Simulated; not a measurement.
# Pb2Ti2O6, PBE: a self-consistent calculation at fixed positions

Program: an electronic-structure code (development build), plane waves with its own PAW datasets. The cell matches entry 2107531 of the Crystallography Open Database, at 1.018 times its volume per atom.

## Input

Lengths are in Å, energies in eV and positions fractional. Keys for the starting density, mixing and convergence are left out.

```yaml
crystal:
  lattice:
    - [3.98861063, 0.0, 0.0]
    - [0.0, 3.98861063, 0.0]
    - [0.0, 0.0, 7.97722126]
  atoms:
    - { symbol: Pb, position: [0.0, 0.0, 0.0] }
    - { symbol: Pb, position: [0.0, 0.0, 0.5] }
    - { symbol: Ti, position: [0.5, 0.5, 0.25] }
    - { symbol: Ti, position: [0.5, 0.5, 0.75] }
    - { symbol: O, position: [0.0, 0.5, 0.25] }
    - { symbol: O, position: [0.0, 0.5, 0.75] }
    - { symbol: O, position: [0.5, 0.0, 0.25] }
    - { symbol: O, position: [0.5, 0.0, 0.75] }
    - { symbol: O, position: [0.5, 0.5, 0.0] }
    - { symbol: O, position: [0.5, 0.5, 0.5] }
kpoints:
  mp_grid: { grid: [5, 5, 3], shift: [0.0, 0.0, 0.0] }
magnetization:
  spin_polarized: false
scf:
  occupations: { method: fermi_dirac }
hamiltonian:
  pseudopotentials: { kind: paw }
  xc: pbe
basis:
  ecutwfc: 420
```

## Result

- Free energy: -32224.6546 eV per cell, -3222.4655 eV per atom (its zero depends on the PAW datasets)
- Energy extrapolated to zero smearing: -32224.6546 eV per cell
- Valence electrons: 88
- k-points at the start of the run: 12
- Spin: not polarised

Electrons near each atom are the smooth valence density's integral over a sphere (radii in Å: Pb 1.40, Ti 1.40, O 0.95). The spheres may overlap, only waves up to 11 Å⁻¹ are summed, and the values aren't ionic charges.

| Atom | Electrons |
|---|---|
| Pb 1 | 11.75 |
| Pb 2 | 11.75 |
| Ti 3 | 11.69 |
| Ti 4 | 11.69 |
| O 5 | 5.67 |
| O 6 | 5.67 |
| O 7 | 5.67 |
| O 8 | 5.67 |
| O 9 | 5.67 |
| O 10 | 5.67 |

Long-wave Fourier components of the smooth valence density, as its integral over the cell times exp(-iG·r), in electrons:

| h k l | d, Å | Re | Im |
|---|---|---|---|
| 0 0 2 | 3.989 | -8.72 | 0.00 |
| 0 1 0 | 3.989 | -8.72 | 0.00 |
| 1 0 0 | 3.989 | -8.72 | 0.00 |
| 0 1 2 | 2.820 | 18.9 | 0.00 |
| 0 1 -2 | 2.820 | 18.9 | 0.00 |
| 1 0 2 | 2.820 | 18.9 | 0.00 |
| 1 0 -2 | 2.820 | 18.9 | 0.00 |
| 1 1 0 | 2.820 | 18.9 | 0.00 |
| 1 -1 0 | 2.820 | 18.9 | 0.00 |
| 1 1 2 | 2.303 | 21.2 | 0.00 |
| 1 1 -2 | 2.303 | 21.2 | 0.00 |
| 1 -1 2 | 2.303 | 21.2 | 0.00 |
| 1 -1 -2 | 2.303 | 21.2 | 0.00 |
| 0 0 4 | 1.994 | 36.1 | 0.00 |

This state isn't known to be the ground state.
